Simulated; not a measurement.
# Co2Cl4Cs2Pd, PBEsol: a self-consistent calculation at fixed positions

Program: an electronic-structure code (development build), plane waves with its own PAW datasets. The cell is a known structure type with other elements put in, at an estimated volume. It was generated, and needn't be a real material.

## Input

Lengths are in Å, energies in eV and positions fractional. Keys for the starting density, mixing and convergence are left out.

```yaml
crystal:
  lattice:
    - [-3.76685, 3.76685, 4.157337]
    - [3.76685, -3.76685, 4.157337]
    - [3.76685, 3.76685, -4.157337]
  atoms:
    - { symbol: Co, position: [0.34743, 0.34743, 0.0] }
    - { symbol: Co, position: [0.65257, 0.65257, 0.0] }
    - { symbol: Cl, position: [0.1997, 0.1997, 0.3994] }
    - { symbol: Cl, position: [0.1997, 0.8003, 0.0] }
    - { symbol: Cl, position: [0.8003, 0.8003, 0.6006] }
    - { symbol: Cl, position: [0.8003, 0.1997, 0.0] }
    - { symbol: Cs, position: [0.75, 0.25, 0.5] }
    - { symbol: Cs, position: [0.25, 0.75, 0.5] }
    - { symbol: Pd, position: [0.0, 0.0, 0.0] }
kpoints:
  mp_grid: { grid: [3, 3, 4], shift: [0.5, 0.5, 0.5] }
magnetization:
  spin_polarized: false
scf:
  occupations: { method: fermi_dirac, width: 0.0327 }
  lower_state_search: "off"
hamiltonian:
  pseudopotentials: { kind: paw }
  xc: pbesol
basis:
  ecutwfc: 420
```

## Result

- Free energy: -32506.4623 eV per cell, -3611.8291 eV per atom (its zero depends on the PAW datasets)
- Energy extrapolated to zero smearing: -32506.3716 eV per cell
- Valence electrons: 98
- k-points at the start of the run: 12
- Spin: not polarised

Electrons near each atom are the smooth valence density's integral over a sphere (radii in Å: Co 1.39, Cl 1.28, Cs 1.40, Pd 1.40). The spheres may overlap, only waves up to 11 Å⁻¹ are summed, and the values aren't ionic charges.

| Atom | Electrons |
|---|---|
| Co 1 | 15.92 |
| Co 2 | 15.92 |
| Cl 3 | 6.37 |
| Cl 4 | 6.37 |
| Cl 5 | 6.37 |
| Cl 6 | 6.37 |
| Cs 7 | 6.68 |
| Cs 8 | 6.68 |
| Pd 9 | 18.17 |

Long-wave Fourier components of the smooth valence density, as its integral over the cell times exp(-iG·r), in electrons:

| h k l | d, Å | Re | Im |
|---|---|---|---|
| 0 1 0 | 5.583 | 5.02 | 0.00 |
| 0 1 -1 | 5.583 | 5.02 | 0.00 |
| 1 0 0 | 5.583 | 5.02 | 0.00 |
| 1 0 -1 | 5.583 | 5.02 | 0.00 |
| 0 0 1 | 5.327 | 35.8 | 0.00 |
| 1 -1 0 | 5.327 | 35.8 | 0.00 |
| 1 1 -1 | 4.157 | 14.4 | 0.00 |
| 1 -1 1 | 3.767 | 35.1 | 0.00 |
| 1 -1 -1 | 3.767 | 35.1 | 0.00 |
| 0 2 -1 | 3.277 | 12.1 | 0.00 |
| 1 1 0 | 3.277 | 12.1 | 0.00 |
| 1 1 -2 | 3.277 | 12.1 | 0.00 |
| 2 0 -1 | 3.277 | 12.1 | 0.00 |
| 0 1 1 | 3.123 | -6.61 | 0.00 |

This state isn't known to be the ground state.
